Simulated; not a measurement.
# Cu2Al4O8, a composed functional: a self-consistent calculation at fixed positions

Program: an electronic-structure code (development build), plane waves with its own PAW datasets. The cell is a known structure type with other elements put in, at an estimated volume. It was generated, and needn't be a real material.

## Input

Lengths are in Å, energies in eV and positions fractional. Keys for the starting density, mixing and convergence are left out.

```yaml
crystal:
  lattice:
    - [0.0, 4.08165364, 4.08165364]
    - [4.08165364, 0.0, 4.08165364]
    - [4.08165364, 4.08165364, 0.0]
  atoms:
    - { symbol: Cu, position: [0.125, 0.125, 0.125] }
    - { symbol: Cu, position: [0.875, 0.875, 0.875] }
    - { symbol: Al, position: [0.5, 0.5, 0.5] }
    - { symbol: Al, position: [0.0, 0.5, 0.5] }
    - { symbol: Al, position: [0.5, 0.5, 0.0] }
    - { symbol: Al, position: [0.5, 0.0, 0.5] }
    - { symbol: O, position: [0.2633, 0.2633, 0.2633] }
    - { symbol: O, position: [0.2899, 0.7367, 0.7367] }
    - { symbol: O, position: [0.2633, 0.2633, 0.7101] }
    - { symbol: O, position: [0.7367, 0.2899, 0.7367] }
    - { symbol: O, position: [0.7101, 0.2633, 0.2633] }
    - { symbol: O, position: [0.7367, 0.7367, 0.7367] }
    - { symbol: O, position: [0.2633, 0.7101, 0.2633] }
    - { symbol: O, position: [0.7367, 0.7367, 0.2899] }
kpoints:
  mp_grid: { grid: [4, 4, 4], shift: [0.0, 0.0, 0.0] }
magnetization:
  spin_polarized: false
scf:
  occupations: { method: fermi_dirac, width: 0.0494 }
  lower_state_search: "off"
hamiltonian:
  pseudopotentials: { kind: paw }
  xc: { exchange: { pbe: 0.24, slater: 0.76 }, correlation: lyp }
basis:
  ecutwfc: 420
```

## Result

- Free energy: -19571.7361 eV per cell, -1397.9811 eV per atom (its zero depends on the PAW datasets)
- Energy extrapolated to zero smearing: -19571.6885 eV per cell
- Valence electrons: 98
- k-points at the start of the run: 8
- Spin: not polarised

Electrons near each atom are the smooth valence density's integral over a sphere (radii in Å: Cu 1.40, Al 1.40, O 0.95). The spheres may overlap, only waves up to 11 Å⁻¹ are summed, and the values aren't ionic charges.

| Atom | Electrons |
|---|---|
| Cu 1 | 18.99 |
| Cu 2 | 18.99 |
| Al 3 | 3.64 |
| Al 4 | 3.64 |
| Al 5 | 3.64 |
| Al 6 | 3.64 |
| O 7 | 5.78 |
| O 8 | 5.78 |
| O 9 | 5.78 |
| O 10 | 5.78 |
| O 11 | 5.78 |
| O 12 | 5.78 |
| O 13 | 5.78 |
| O 14 | 5.78 |

Long-wave Fourier components of the smooth valence density, as its integral over the cell times exp(-iG·r), in electrons:

| h k l | d, Å | Re | Im |
|---|---|---|---|
| 0 0 1 | 4.713 | 15.4 | 0.00 |
| 0 1 0 | 4.713 | 15.4 | 0.00 |
| 1 0 0 | 4.713 | 15.4 | 0.00 |
| 1 1 1 | 4.713 | -15.4 | 0.00 |
| 0 1 -1 | 2.886 | 29.4 | 0.00 |
| 1 0 -1 | 2.886 | 29.4 | 0.00 |
| 1 1 2 | 2.886 | -29.4 | 0.00 |
| 1 2 1 | 2.886 | -29.4 | 0.00 |
| 1 -1 0 | 2.886 | 29.4 | 0.00 |
| 2 1 1 | 2.886 | -29.4 | 0.00 |
| 0 1 2 | 2.461 | -17.4 | 0.00 |
| 0 2 1 | 2.461 | -17.4 | 0.00 |
| 1 0 2 | 2.461 | -17.4 | 0.00 |
| 1 2 2 | 2.461 | -17.4 | 0.00 |

This state isn't known to be the ground state.
